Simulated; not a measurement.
# La2O8Nb2, PBE: a self-consistent calculation at fixed positions

Program: an electronic-structure code (development build), plane waves with its own PAW datasets. The cell is strained, with displaced atoms. It was generated, and needn't be a real material.

## Input

Lengths are in Å, energies in eV and positions fractional. Keys for the starting density, mixing and convergence are left out.

```yaml
crystal:
  lattice:
    - [-0.356327, -0.050697, 5.04236]
    - [5.34133, -0.016331, -0.001658]
    - [2.475592, 5.594785, 2.462915]
  atoms:
    - { symbol: La, position: [0.607396, 0.370526, 0.261509] }
    - { symbol: La, position: [0.400231, 0.643318, 0.734484] }
    - { symbol: O, position: [0.010718, 0.201456, 0.064177] }
    - { symbol: O, position: [0.416074, 0.724981, 0.064955] }
    - { symbol: O, position: [0.9718, 0.796766, 0.935337] }
    - { symbol: O, position: [0.584457, 0.285198, 0.937357] }
    - { symbol: O, position: [0.298073, 0.94906, 0.416657] }
    - { symbol: O, position: [0.802421, 0.637484, 0.410834] }
    - { symbol: O, position: [0.71726, 0.065923, 0.578795] }
    - { symbol: O, position: [0.183679, 0.342301, 0.602902] }
    - { symbol: Nb, position: [0.141843, 0.905875, 0.210005] }
    - { symbol: Nb, position: [0.850326, 0.105211, 0.802923] }
kpoints:
  mp_grid: { grid: [4, 4, 3], shift: [0.5, 0.0, 0.0] }
magnetization:
  spin_polarized: false
scf:
  occupations: { method: fermi_dirac }
  lower_state_search: "off"
hamiltonian:
  pseudopotentials: { kind: paw }
  xc: pbe
basis:
  ecutwfc: 420
```

## Result

- Free energy: -26160.7873 eV per cell, -2180.0656 eV per atom (its zero depends on the PAW datasets)
- Energy extrapolated to zero smearing: -26160.7873 eV per cell
- Valence electrons: 96
- k-points at the start of the run: 24
- Spin: not polarised

Electrons near each atom are the smooth valence density's integral over a sphere (radii in Å: La 1.40, O 0.95, Nb 1.40). The spheres may overlap, only waves up to 11 Å⁻¹ are summed, and the values aren't ionic charges.

| Atom | Electrons |
|---|---|
| La 1 | 8.42 |
| La 2 | 8.37 |
| O 3 | 5.84 |
| O 4 | 5.79 |
| O 5 | 5.83 |
| O 6 | 5.83 |
| O 7 | 5.81 |
| O 8 | 5.79 |
| O 9 | 5.79 |
| O 10 | 5.84 |
| Nb 11 | 12.44 |
| Nb 12 | 12.78 |

Long-wave Fourier components of the smooth valence density, as its integral over the cell times exp(-iG·r), in electrons:

| h k l | d, Å | Re | Im |
|---|---|---|---|
| 0 0 1 | 5.627 | 6.14 | -0.04 |
| 0 1 0 | 4.830 | 11.0 | -0.95 |
| 0 1 1 | 4.802 | 9.76 | -0.44 |
| 1 0 0 | 4.636 | 3.04 | 1.49 |
| 1 0 1 | 4.566 | -3.39 | 0.80 |
| 1 -1 0 | 3.799 | 1.37 | 0.04 |
| 1 1 1 | 3.539 | 2.76 | 0.55 |
| 1 -1 -1 | 3.163 | 25.2 | 1.04 |
| 1 -1 1 | 3.134 | -22.1 | 0.37 |
| 0 1 -1 | 3.078 | -5.62 | 0.32 |
| 0 1 2 | 3.057 | -4.66 | 0.34 |
| 1 0 -1 | 3.040 | 10.1 | 0.34 |
| 1 1 0 | 3.022 | 20.9 | -1.79 |
| 1 0 2 | 2.981 | -10.7 | 1.32 |

This state isn't known to be the ground state.
